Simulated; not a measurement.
# I6Tl2Fe2, r2SCAN +U: a self-consistent calculation at fixed positions

Program: an electronic-structure code (development build), plane waves with its own PAW datasets. The cell is a slab in vacuum. It was generated, and needn't be a real material.

## Input

Lengths are in Å, energies in eV and positions fractional. Keys for the starting density, mixing and convergence are left out.

```yaml
crystal:
  lattice:
    - [7.656372, 0.0, 0.0]
    - [1.363128, -4.375229, 0.0]
    - [0.0, 0.0, 26.43359376]
  atoms:
    - { symbol: I, position: [0.151003, 0.931604, 0.32156051] }
    - { symbol: I, position: [0.846238, 0.079789, 0.55130672] }
    - { symbol: Tl, position: [0.51327, 0.256016, 0.32811605] }
    - { symbol: Tl, position: [0.492282, 0.741185, 0.54537775] }
    - { symbol: I, position: [0.707515, 0.620842, 0.40527885] }
    - { symbol: I, position: [0.283372, 0.344158, 0.6340499] }
    - { symbol: I, position: [0.3058, 0.326877, 0.46201023] }
    - { symbol: I, position: [0.739882, 0.608507, 0.67843949] }
    - { symbol: Fe, position: [0.013155, 0.985387, 0.43609952], spin: 4.0 }
    - { symbol: Fe, position: [0.024431, 0.943306, 0.65540741], spin: -4.0 }
kpoints:
  mp_grid: { grid: [3, 4, 1], shift: [0.5, 0.5, 0.0] }
magnetization:
  spin_polarized: true
scf:
  occupations: { method: fermi_dirac }
hamiltonian:
  pseudopotentials: { kind: paw }
  xc: r2scan
  hubbard:
    projectors: all-electron-ortho-atomic
    sites: [{ species: Fe, l: d, u_eff: 6.26 }]
efield:
  axis: 3
  dipole_correction: true
  amplitude: -0.164
basis:
  ecutwfc: 500
```

## Result

- Free energy: -77057.9503 eV per cell, -7705.7950 eV per atom (its zero depends on the PAW datasets)
- Energy extrapolated to zero smearing: -77057.9503 eV per cell
- Valence electrons: 160
- k-points at the start of the run: 6
- Spin: collinear
- Total spin moment of the cell: about 0.0 μB

Electrons near each atom are the smooth valence density's integral over a sphere (radii in Å: I 1.40, Tl 1.40, Fe 1.40). The spheres may overlap, only waves up to 11 Å⁻¹ are summed, and the values aren't ionic charges. The spin moments are the program's own, from other spheres that don't overlap.

| Atom | Electrons | Spin moment, μB |
|---|---|---|
| I 1 | 15.06 | -0.01 |
| I 2 | 15.08 | -0.01 |
| Tl 3 | 11.12 | 0.00 |
| Tl 4 | 11.13 | 0.00 |
| I 5 | 15.08 | -0.01 |
| I 6 | 15.08 | 0.01 |
| I 7 | 15.08 | -0.01 |
| I 8 | 15.05 | 0.01 |
| Fe 9 | 14.39 | 3.94 |
| Fe 10 | 14.48 | -3.88 |

Long-wave Fourier components of the smooth valence density, as its integral over the cell times exp(-iG·r), in electrons:

| h k l | d, Å | Re | Im |
|---|---|---|---|
| 0 0 1 | 26.434 | -114 | 3.76 |
| 0 0 2 | 13.217 | 20.1 | -2.99 |
| 0 0 3 | 8.811 | 39.7 | -4.53 |
| 1 0 0 | 7.310 | 10.8 | -2.16 |
| 1 0 1 | 7.045 | -17.3 | 8.79 |
| 1 0 -1 | 7.045 | 4.13 | -6.86 |
| 0 0 4 | 6.608 | -30.1 | 15.7 |
| 1 0 2 | 6.397 | 2.77 | -4.85 |
| 1 0 -2 | 6.397 | -7.22 | 8.16 |
| 1 0 3 | 5.626 | 16.7 | -7.73 |
| 1 0 -3 | 5.626 | -0.39 | 1.87 |
| 0 0 5 | 5.287 | -10.4 | -21.6 |
| 1 0 4 | 4.902 | -13.4 | 17.1 |
| 1 0 -4 | 4.902 | -1.14 | -17.9 |

This state isn't known to be the ground state.
